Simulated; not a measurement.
# Mo8Si16, a composed functional +U: a self-consistent calculation at fixed positions

Program: an electronic-structure code (development build), plane waves with its own PAW datasets. The cell is disordered. It was generated, and needn't be a real material.

## Input

Lengths are in Å, energies in eV and positions fractional. Keys for the starting density, mixing and convergence are left out.

```yaml
crystal:
  lattice:
    - [6.894491, -0.275472, 0.095824]
    - [-0.961749, 7.841782, -0.438542]
    - [0.342749, -0.312424, 6.081749]
  atoms:
    - { symbol: Mo, position: [0.985536, 0.543397, 0.509649], spin: -2.0 }
    - { symbol: Mo, position: [0.977963, 0.405182, 0.902998], spin: -2.0 }
    - { symbol: Mo, position: [0.058745, 0.215252, 0.473362], spin: -2.0 }
    - { symbol: Mo, position: [0.327314, 0.482776, 0.313021], spin: 2.0 }
    - { symbol: Mo, position: [0.505976, 0.824022, 0.421491], spin: 2.0 }
    - { symbol: Mo, position: [0.604839, 0.743111, 0.984091], spin: 2.0 }
    - { symbol: Mo, position: [0.58737, 0.28078, 0.906197], spin: 2.0 }
    - { symbol: Mo, position: [0.383285, 0.082605, 0.226273], spin: -2.0 }
    - { symbol: Si, position: [0.698374, 0.141196, 0.474078] }
    - { symbol: Si, position: [0.771236, 0.345086, 0.246629] }
    - { symbol: Si, position: [0.86598, 0.92231, 0.435048] }
    - { symbol: Si, position: [0.89811, 0.796125, 0.731129] }
    - { symbol: Si, position: [0.944729, 0.871449, 0.080602] }
    - { symbol: Si, position: [0.647331, 0.562603, 0.465115] }
    - { symbol: Si, position: [0.073656, 0.143374, 0.076425] }
    - { symbol: Si, position: [0.737423, 0.061667, 0.122491] }
    - { symbol: Si, position: [0.246897, 0.992577, 0.584854] }
    - { symbol: Si, position: [0.267815, 0.70398, 0.710418] }
    - { symbol: Si, position: [0.427157, 0.953507, 0.847543] }
    - { symbol: Si, position: [0.743551, 0.018686, 0.763234] }
    - { symbol: Si, position: [0.13252, 0.799672, 0.320594] }
    - { symbol: Si, position: [0.248116, 0.235149, 0.796329] }
    - { symbol: Si, position: [0.472703, 0.304516, 0.536724] }
    - { symbol: Si, position: [0.334528, 0.504699, 0.918006] }
kpoints:
  mp_grid: { grid: [3, 3, 3], shift: [0.0, 0.5, 0.0] }
magnetization:
  spin_polarized: true
scf:
  occupations: { method: fermi_dirac }
hamiltonian:
  pseudopotentials: { kind: paw }
  xc: { exchange: r2scan, correlation: pbe }
  hubbard: { projectors: atomic, sites: [{ species: Mo, l: d, u_eff: 2.62 }] }
basis:
  ecutwfc: 500
```

## Result

- Free energy: -49920.6263 eV per cell, -2080.0261 eV per atom (its zero depends on the PAW datasets)
- Energy extrapolated to zero smearing: -49920.4375 eV per cell
- Valence electrons: 176
- k-points at the start of the run: 14
- Spin: collinear
- Total spin moment of the cell: about -2.2 μB

Electrons near each atom are the smooth valence density's integral over a sphere (radii in Å: Mo 1.40, Si 1.40). The spheres may overlap, only waves up to 11 Å⁻¹ are summed, and the values aren't ionic charges. The spin moments are the program's own, from other spheres that don't overlap.

| Atom | Electrons | Spin moment, μB |
|---|---|---|
| Mo 1 | 13.20 | 0.41 |
| Mo 2 | 12.82 | -1.40 |
| Mo 3 | 13.22 | -0.29 |
| Mo 4 | 12.91 | -0.43 |
| Mo 5 | 13.16 | -0.06 |
| Mo 6 | 12.94 | -0.34 |
| Mo 7 | 13.10 | 0.28 |
| Mo 8 | 13.17 | 0.20 |
| Si 9 | 4.77 | -0.01 |
| Si 10 | 4.22 | 0.00 |
| Si 11 | 4.72 | 0.00 |
| Si 12 | 4.32 | -0.01 |
| Si 13 | 4.50 | 0.00 |
| Si 14 | 3.98 | 0.00 |
| Si 15 | 4.27 | 0.01 |
| Si 16 | 4.67 | -0.01 |
| Si 17 | 4.51 | 0.01 |
| Si 18 | 4.00 | 0.01 |
| Si 19 | 4.39 | -0.01 |
| Si 20 | 4.64 | -0.01 |
| Si 21 | 4.10 | -0.01 |
| Si 22 | 4.75 | 0.01 |
| Si 23 | 4.47 | 0.00 |
| Si 24 | 4.16 | 0.02 |

Long-wave Fourier components of the smooth valence density, as its integral over the cell times exp(-iG·r), in electrons:

| h k l | d, Å | Re | Im |
|---|---|---|---|
| 0 1 0 | 7.767 | -4.63 | -12.3 |
| 1 0 0 | 6.800 | -9.64 | -3.99 |
| 0 0 1 | 6.051 | -9.03 | -10.3 |
| 1 -1 0 | 5.561 | -9.08 | 15.8 |
| 0 1 -1 | 5.031 | -1.25 | 2.29 |
| 1 1 0 | 4.763 | -23.2 | -9.75 |
| 1 0 1 | 4.649 | -27.6 | 25.7 |
| 0 1 1 | 4.552 | 3.21 | -12.8 |
| 1 0 -1 | 4.402 | -0.88 | 2.36 |
| 1 -1 1 | 4.360 | 6.77 | -14.3 |
| 0 2 0 | 3.884 | -5.62 | 5.69 |
| 1 -1 -1 | 3.873 | -2.34 | -0.74 |
| 1 1 -1 | 3.788 | 4.58 | 2.23 |
| 1 1 1 | 3.699 | 3.26 | 5.30 |

This state isn't known to be the ground state.
